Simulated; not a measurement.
# PrO3Ba, r2SCAN +U: a self-consistent calculation at fixed positions

Program: an electronic-structure code (development build), plane waves with its own PAW datasets. The cell is a known structure type with other elements put in, at an estimated volume. It was generated, and needn't be a real material.

## Input

Lengths are in Å, energies in eV and positions fractional. Keys for the starting density, mixing and convergence are left out.

```yaml
crystal:
  lattice:
    - [4.42408103, 0.0, 0.0]
    - [0.0, 4.42408103, 0.0]
    - [0.0, 0.0, 4.42408103]
  atoms:
    - { symbol: Pr, position: [0.0, 0.0, 0.0], spin: 1.0 }
    - { symbol: O, position: [0.5, 0.0, 0.0] }
    - { symbol: O, position: [0.0, 0.5, 0.0] }
    - { symbol: O, position: [0.0, 0.0, 0.5] }
    - { symbol: Ba, position: [0.5, 0.5, 0.5] }
kpoints:
  mp_grid: { grid: [4, 4, 4], shift: [0.0, 0.0, 0.0] }
magnetization:
  spin_polarized: true
scf:
  occupations: { method: fermi_dirac }
  lower_state_search: "off"
hamiltonian:
  pseudopotentials: { kind: paw }
  xc: r2scan
  hubbard:
    projectors: all-electron-ortho-atomic
    sites: [{ species: Pr, l: f, u_eff: 6.89 }]
basis:
  ecutwfc: 500
```

## Result

- Free energy: -14624.8208 eV per cell, -2924.9642 eV per atom (its zero depends on the PAW datasets)
- Energy extrapolated to zero smearing: -14624.8208 eV per cell
- Valence electrons: 41
- k-points at the start of the run: 10
- Spin: collinear
- Total spin moment of the cell: about 1.0 μB

Electrons near each atom are the smooth valence density's integral over a sphere (radii in Å: Pr 1.40, O 0.95, Ba 1.40). The spheres may overlap, only waves up to 11 Å⁻¹ are summed, and the values aren't ionic charges. The spin moments are the program's own, from other spheres that don't overlap.

| Atom | Electrons | Spin moment, μB |
|---|---|---|
| Pr 1 | 10.61 | 1.09 |
| O 2 | 5.70 | -0.06 |
| O 3 | 5.70 | -0.06 |
| O 4 | 5.70 | -0.06 |
| Ba 5 | 7.29 | 0.00 |

Eigenvalues of the Hubbard occupation matrices (spin up; spin down):

- Pr 1 4f: 0.02 0.02 0.02 0.13 0.13 0.13 1.00; 0.00 0.02 0.02 0.02 0.07 0.07 0.07

Long-wave Fourier components of the smooth valence density, as the integral over the cell of the density times exp(-iG·r), in electrons:

| h k l | d, Å | Re | Im |
|---|---|---|---|
| 0 0 1 | 4.424 | 8.02 | 0.00 |
| 0 1 0 | 4.424 | 8.02 | 0.00 |
| 1 0 0 | 4.424 | 8.02 | 0.00 |
| 0 1 1 | 3.128 | 4.72 | 0.00 |
| 0 1 -1 | 3.128 | 4.72 | 0.00 |
| 1 0 1 | 3.128 | 4.72 | 0.00 |
| 1 0 -1 | 3.128 | 4.72 | 0.00 |
| 1 1 0 | 3.128 | 4.72 | 0.00 |
| 1 -1 0 | 3.128 | 4.72 | 0.00 |
| 1 1 1 | 2.554 | -10.4 | 0.00 |
| 1 1 -1 | 2.554 | -10.4 | 0.00 |
| 1 -1 1 | 2.554 | -10.4 | 0.00 |
| 1 -1 -1 | 2.554 | -10.4 | 0.00 |
| 0 0 2 | 2.212 | 15.0 | 0.00 |

This state isn't known to be the ground state. An open f shell has many self-consistent states, and a run often ends in a higher one.
